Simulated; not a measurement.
# VO2Li, PBE0: a self-consistent calculation at fixed positions

Program: an electronic-structure code (development build), plane waves with its own PAW datasets. The cell is strained, with displaced atoms. It was generated, and needn't be a real material.

## Input

Lengths are in Å, energies in eV and positions fractional. Keys for the starting density, mixing and convergence are left out.

```yaml
crystal:
  lattice:
    - [2.884607, 0.099283, 0.022637]
    - [-1.356322, 2.431376, -0.062633]
    - [-1.374354, 0.674523, 4.883488]
  atoms:
    - { symbol: V, position: [0.497495, 0.517119, 0.500569], spin: 2.0 }
    - { symbol: O, position: [0.245103, 0.753599, 0.734029], spin: 0.0 }
    - { symbol: O, position: [0.765336, 0.243336, 0.272299], spin: 0.0 }
    - { symbol: Li, position: [0.002251, 0.02109, 0.00257], spin: 0.0 }
kpoints:
  mp_grid: { grid: [7, 7, 4], shift: [0, 0, 0] }
magnetization:
  spin_polarized: true
scf:
  occupations: { method: gaussian, width: 0.0965 }
hamiltonian:
  pseudopotentials: { kind: paw }
  xc: pbe0
basis:
  ecutwfc: 420
```

## Result

- Free energy: -4255.5645 eV per cell, -1063.8911 eV per atom (its zero depends on the PAW datasets)
- Energy extrapolated to zero smearing: -4255.5645 eV per cell
- Valence electrons: 28
- k-points at the start of the run: 99
- Spin: collinear
- Total spin moment of the cell: about 2.0 μB

Electrons near each atom are the smooth valence density's integral over a sphere (radii in Å: V 1.40, O 0.95, Li 1.40). The spheres may overlap, only waves up to 11 Å⁻¹ are summed, and the values aren't ionic charges. The spin moments are the program's own, from other spheres that don't overlap.

| Atom | Electrons | Spin moment, μB |
|---|---|---|
| V 1 | 13.03 | 1.46 |
| O 2 | 5.82 | 0.03 |
| O 3 | 5.82 | 0.03 |
| Li 4 | 3.39 | 0.00 |

Long-wave Fourier components of the smooth valence density, as its integral over the cell times exp(-iG·r), in electrons:

| h k l | d, Å | Re | Im |
|---|---|---|---|
| 0 0 1 | 4.908 | -9.56 | 0.03 |
| 1 0 0 | 2.527 | -4.97 | -0.15 |
| 0 1 0 | 2.458 | -5.04 | 0.53 |
| 0 0 2 | 2.454 | 1.27 | 0.20 |
| 1 0 -1 | 2.429 | 0.95 | 0.24 |
| 1 -1 -1 | 2.371 | -4.94 | -0.64 |
| 1 -1 0 | 2.321 | 0.98 | 1.34 |
| 0 1 1 | 2.316 | 0.96 | -0.92 |
| 1 0 1 | 2.100 | 14.0 | -0.31 |
| 0 1 -1 | 2.095 | 14.0 | -0.61 |
| 1 -1 -2 | 1.988 | 13.1 | 0.94 |
| 1 0 -2 | 1.941 | -3.07 | -0.10 |
| 1 -1 1 | 1.902 | -2.76 | -0.59 |
| 0 1 2 | 1.856 | -2.68 | 0.34 |

This state isn't known to be the ground state. A hybrid can settle in a wrong state on a partly filled d or f shell, so these values are doubtful.
